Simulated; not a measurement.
# K4Co2O12W2H, r2SCAN: a self-consistent calculation at fixed positions

Program: an electronic-structure code (development build), plane waves with its own PAW datasets. The cell is a crystal's, with a point defect. It was generated, and needn't be a real material.

## Input

Lengths are in Å, energies in eV and positions fractional. Keys for the starting density, mixing and convergence are left out.

```yaml
crystal:
  lattice:
    - [-4.148637, 8.312426, 4.34451]
    - [4.116562, 0.14837, 4.015694]
    - [4.209698, 4.159126, 0.055234]
  atoms:
    - { symbol: K, position: [0.125184, 0.378437, 0.249298] }
    - { symbol: K, position: [0.629785, 0.881055, 0.252687] }
    - { symbol: K, position: [0.363284, 0.131757, 0.755739] }
    - { symbol: K, position: [0.876115, 0.639456, 0.74214] }
    - { symbol: Co, position: [0.998907, 0.998954, 0.996382] }
    - { symbol: Co, position: [0.502489, 0.50718, 0.996584] }
    - { symbol: O, position: [0.365781, 0.632359, 0.273885] }
    - { symbol: O, position: [0.869218, 0.146521, 0.254377] }
    - { symbol: O, position: [0.134302, 0.878268, 0.256092] }
    - { symbol: O, position: [0.629676, 0.369747, 0.255943] }
    - { symbol: O, position: [0.121508, 0.872562, 0.738836] }
    - { symbol: O, position: [0.629394, 0.370289, 0.743979] }
    - { symbol: O, position: [0.376144, 0.634064, 0.740127] }
    - { symbol: O, position: [0.868835, 0.136398, 0.734297] }
    - { symbol: O, position: [0.129714, 0.398129, 0.7398] }
    - { symbol: O, position: [0.630288, 0.89093, 0.728481] }
    - { symbol: O, position: [0.369614, 0.113022, 0.25157] }
    - { symbol: O, position: [0.87464, 0.606696, 0.247378] }
    - { symbol: W, position: [0.250106, 0.756511, 0.501373] }
    - { symbol: W, position: [0.751489, 0.258695, 0.501811] }
    - { symbol: H, position: [0.640706, 0.384423, 0.071564] }
kpoints:
  mp_grid: { grid: [2, 4, 4], shift: [0.0, 0.0, 0.5] }
magnetization:
  spin_polarized: false
scf:
  occupations: { method: fermi_dirac }
  lower_state_search: "off"
hamiltonian:
  pseudopotentials: { kind: paw }
  xc: r2scan
basis:
  ecutwfc: 500
```

## Result

- Free energy: -44067.2364 eV per cell, -2098.4398 eV per atom (its zero depends on the PAW datasets)
- Energy extrapolated to zero smearing: -44067.0722 eV per cell
- Valence electrons: 171
- k-points at the start of the run: 16
- Spin: not polarised

Electrons near each atom are the smooth valence density's integral over a sphere (radii in Å: K 1.40, Co 1.39, O 0.95, W 1.40, H 0.66). The spheres may overlap, only waves up to 11 Å⁻¹ are summed, and the values aren't ionic charges.

| Atom | Electrons |
|---|---|
| K 1 | 7.86 |
| K 2 | 7.86 |
| K 3 | 7.87 |
| K 4 | 7.86 |
| Co 5 | 16.07 |
| Co 6 | 16.33 |
| O 7 | 5.62 |
| O 8 | 5.61 |
| O 9 | 5.62 |
| O 10 | 5.87 |
| O 11 | 5.61 |
| O 12 | 5.64 |
| O 13 | 5.60 |
| O 14 | 5.66 |
| O 15 | 5.63 |
| O 16 | 5.63 |
| O 17 | 5.64 |
| O 18 | 5.67 |
| W 19 | 12.90 |
| W 20 | 12.90 |
| H 21 | 0.98 |

Long-wave Fourier components of the smooth valence density, as its integral over the cell times exp(-iG·r), in electrons:

| h k l | d, Å | Re | Im |
|---|---|---|---|
| 1 0 0 | 9.710 | 0.35 | 0.80 |
| 0 1 1 | 5.025 | -1.59 | -0.37 |
| 1 0 1 | 4.929 | -0.22 | 0.90 |
| 2 0 0 | 4.855 | 3.81 | -0.75 |
| 1 1 1 | 4.829 | 4.45 | 0.88 |
| 0 1 0 | 4.806 | -0.75 | -0.13 |
| 0 0 1 | 4.740 | 5.43 | 0.54 |
| 1 -1 0 | 4.600 | 5.15 | -1.08 |
| 1 -1 -1 | 4.169 | 42.5 | -3.90 |
| 2 0 1 | 4.115 | 41.6 | 0.48 |
| 1 1 0 | 4.065 | 42.3 | -1.46 |
| 2 1 1 | 3.852 | -2.94 | 2.69 |
| 1 0 -1 | 3.805 | -0.25 | 0.26 |
| 2 -1 0 | 3.715 | -0.92 | -1.26 |

This state isn't known to be the ground state.
